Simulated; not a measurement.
# CeAu2In, PBE: a self-consistent calculation at fixed positions

Program: an electronic-structure code (development build), plane waves with its own PAW datasets. The cell is strained, with displaced atoms. It was generated, and needn't be a real material.

## Input

Lengths are in Å, energies in eV and positions fractional. Keys for the starting density, mixing and convergence are left out.

```yaml
crystal:
  lattice:
    - [-0.001268, 3.428081, 3.425836]
    - [3.432122, -0.002772, 3.42734]
    - [3.427249, 3.424712, 0.002101]
  atoms:
    - { symbol: Ce, position: [0.012494, 0.019949, 0.995338], spin: 1.0 }
    - { symbol: Au, position: [0.254986, 0.223971, 0.251254] }
    - { symbol: Au, position: [0.695402, 0.794474, 0.757494] }
    - { symbol: In, position: [0.508972, 0.530642, 0.46299] }
kpoints:
  mp_grid: { grid: [5, 5, 5], shift: [0.5, 0.5, 0.5] }
magnetization:
  spin_polarized: true
scf:
  occupations: { method: fermi_dirac }
hamiltonian:
  pseudopotentials: { kind: paw }
  xc: pbe
basis:
  ecutwfc: 420
```

## Result

- Free energy: -38473.9812 eV per cell, -9618.4953 eV per atom (its zero depends on the PAW datasets)
- Energy extrapolated to zero smearing: -38473.8932 eV per cell
- Valence electrons: 63
- k-points at the start of the run: 63
- Spin: collinear
- Total spin moment of the cell: about 0.4 μB

Electrons near each atom are the smooth valence density's integral over a sphere (radii in Å: Ce 1.40, Au 1.40, In 1.40). The spheres may overlap, only waves up to 11 Å⁻¹ are summed, and the values aren't ionic charges. The spin moments are the program's own, from other spheres that don't overlap.

| Atom | Electrons | Spin moment, μB |
|---|---|---|
| Ce 1 | 9.52 | 0.35 |
| Au 2 | 18.01 | 0.00 |
| Au 3 | 18.02 | 0.00 |
| In 4 | 11.58 | 0.00 |

Long-wave Fourier components of the smooth valence density, as its integral over the cell times exp(-iG·r), in electrons:

| h k l | d, Å | Re | Im |
|---|---|---|---|
| 0 1 0 | 3.962 | 3.80 | 0.57 |
| 1 0 0 | 3.959 | -7.81 | -0.84 |
| 1 1 1 | 3.957 | -4.20 | -1.14 |
| 0 0 1 | 3.954 | -1.76 | -1.95 |
| 0 1 1 | 3.430 | -11.2 | 1.96 |
| 1 0 1 | 3.428 | -11.6 | -2.12 |
| 1 1 0 | 3.425 | -12.3 | -5.79 |
| 1 -1 0 | 2.427 | 25.6 | 4.60 |
| 1 2 1 | 2.425 | 26.6 | -1.87 |
| 2 1 1 | 2.423 | 26.8 | 3.02 |
| 0 1 -1 | 2.423 | 26.6 | -3.48 |
| 1 0 -1 | 2.423 | 26.6 | 1.32 |
| 1 1 2 | 2.422 | 27.3 | 1.69 |
| 0 2 1 | 2.070 | -9.79 | 1.33 |

This state isn't known to be the ground state. An open f shell has many self-consistent states, and a run often ends in a higher one.
